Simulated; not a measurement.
# YSi2Pt2, a composed functional: a self-consistent calculation at fixed positions

Program: an electronic-structure code (development build), plane waves with its own PAW datasets. The cell is disordered. It was generated, and needn't be a real material.

## Input

Lengths are in Å, energies in eV and positions fractional. Keys for the starting density, mixing and convergence are left out.

```yaml
crystal:
  lattice:
    - [4.58632, 0.095714, -0.917625]
    - [0.601889, 4.902139, 0.038494]
    - [-0.202519, 0.04153, 4.350853]
  atoms:
    - { symbol: "Y", position: [0.841699, 0.872808, 0.947673] }
    - { symbol: Si, position: [0.333666, 0.135861, 0.115974] }
    - { symbol: Si, position: [0.599222, 0.416348, 0.920787] }
    - { symbol: Pt, position: [0.796899, 0.279563, 0.459977] }
    - { symbol: Pt, position: [0.248996, 0.52917, 0.440191] }
kpoints:
  mp_grid: { grid: [4, 4, 4], shift: [0.0, 0.5, 0.5] }
magnetization:
  spin_polarized: false
scf:
  occupations: { method: fermi_dirac }
  lower_state_search: "off"
hamiltonian:
  pseudopotentials: { kind: paw }
  xc: { exchange: { pbe: 0.72, rpw86: 0.28 }, correlation: pbe }
basis:
  ecutwfc: 420
```

## Result

- Free energy: -30228.3360 eV per cell, -6045.6672 eV per atom (its zero depends on the PAW datasets)
- Energy extrapolated to zero smearing: -30228.2975 eV per cell
- Valence electrons: 55
- k-points at the start of the run: 32
- Spin: not polarised

Electrons near each atom are the smooth valence density's integral over a sphere (radii in Å: Y 1.40, Si 1.40, Pt 1.40). The spheres may overlap, only waves up to 11 Å⁻¹ are summed, and the values aren't ionic charges.

| Atom | Electrons |
|---|---|
| Y 1 | 9.06 |
| Si 2 | 3.53 |
| Si 3 | 4.00 |
| Pt 4 | 17.22 |
| Pt 5 | 17.13 |

Long-wave Fourier components of the smooth valence density, as its integral over the cell times exp(-iG·r), in electrons:

| h k l | d, Å | Re | Im |
|---|---|---|---|
| 0 1 0 | 4.886 | -12.1 | -9.22 |
| 1 0 0 | 4.492 | 5.35 | 5.04 |
| 0 0 1 | 4.222 | -15.9 | -6.56 |
| 1 1 0 | 3.576 | 12.0 | 12.2 |
| 1 0 -1 | 3.540 | 2.53 | 4.76 |
| 0 1 1 | 3.271 | 12.6 | 16.6 |
| 0 1 -1 | 3.123 | 19.1 | 6.51 |
| 1 -1 0 | 3.091 | -7.01 | 11.0 |
| 1 1 -1 | 2.975 | -12.9 | 1.74 |
| 1 -1 -1 | 2.769 | 12.9 | -15.3 |
| 1 0 1 | 2.757 | -4.57 | 3.68 |
| 1 1 1 | 2.535 | -9.13 | -2.81 |
| 0 2 0 | 2.443 | 0.14 | 3.89 |
| 1 2 0 | 2.291 | -11.0 | -11.7 |

This state isn't known to be the ground state.
